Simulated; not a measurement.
# Ag2YIn, PBEsol: a self-consistent calculation at fixed positions

Program: an electronic-structure code (development build), plane waves with its own PAW datasets. The cell is strained, with displaced atoms. It was generated, and needn't be a real material.

## Input

Lengths are in Å, energies in eV and positions fractional. Keys for the starting density, mixing and convergence are left out.

```yaml
crystal:
  lattice:
    - [0.135721, 3.588272, 3.442818]
    - [3.554371, 0.023574, 3.554965]
    - [3.431652, 3.577699, 0.146293]
  atoms:
    - { symbol: Ag, position: [0.316448, 0.263025, 0.208585] }
    - { symbol: Ag, position: [0.772767, 0.787989, 0.695783] }
    - { symbol: "Y", position: [0.501988, 0.452635, 0.538031] }
    - { symbol: In, position: [0.090854, 0.967291, 0.953253] }
kpoints:
  mp_grid: { grid: [5, 5, 5], shift: [0.0, 0.5, 0.5] }
magnetization:
  spin_polarized: false
scf:
  occupations: { method: fermi_dirac, width: 0.0311 }
  lower_state_search: "off"
hamiltonian:
  pseudopotentials: { kind: paw }
  xc: pbesol
basis:
  ecutwfc: 420
```

## Result

- Free energy: -24365.8807 eV per cell, -6091.4702 eV per atom (its zero depends on the PAW datasets)
- Energy extrapolated to zero smearing: -24365.8767 eV per cell
- Valence electrons: 62
- k-points at the start of the run: 63
- Spin: not polarised

Electrons near each atom are the smooth valence density's integral over a sphere (radii in Å: Ag 1.40, Y 1.40, In 1.40). The spheres may overlap, only waves up to 11 Å⁻¹ are summed, and the values aren't ionic charges.

| Atom | Electrons |
|---|---|
| Ag 1 | 18.17 |
| Ag 2 | 18.18 |
| Y 3 | 8.97 |
| In 4 | 11.55 |

Long-wave Fourier components of the smooth valence density, as the integral over the cell of the density times exp(-iG·r), in electrons:

| h k l | d, Å | Re | Im |
|---|---|---|---|
| 1 1 1 | 4.129 | 5.37 | -1.44 |
| 0 1 0 | 4.093 | 4.88 | -0.53 |
| 1 0 0 | 3.912 | -2.90 | -3.80 |
| 0 0 1 | 3.896 | 1.13 | 3.94 |
| 1 0 1 | 3.571 | -13.3 | -4.53 |
| 1 1 0 | 3.418 | -11.2 | 10.4 |
| 0 1 1 | 3.418 | -13.9 | 0.53 |
| 1 2 1 | 2.513 | 30.8 | -4.22 |
| 2 1 1 | 2.481 | 28.0 | -12.1 |
| 1 1 2 | 2.473 | 30.9 | 3.99 |
| 1 -1 0 | 2.465 | 28.8 | -8.02 |
| 0 1 -1 | 2.458 | 28.4 | -7.89 |
| 1 0 -1 | 2.331 | 24.0 | -14.5 |
| 2 1 2 | 2.159 | -3.28 | -0.52 |

This state isn't known to be the ground state.
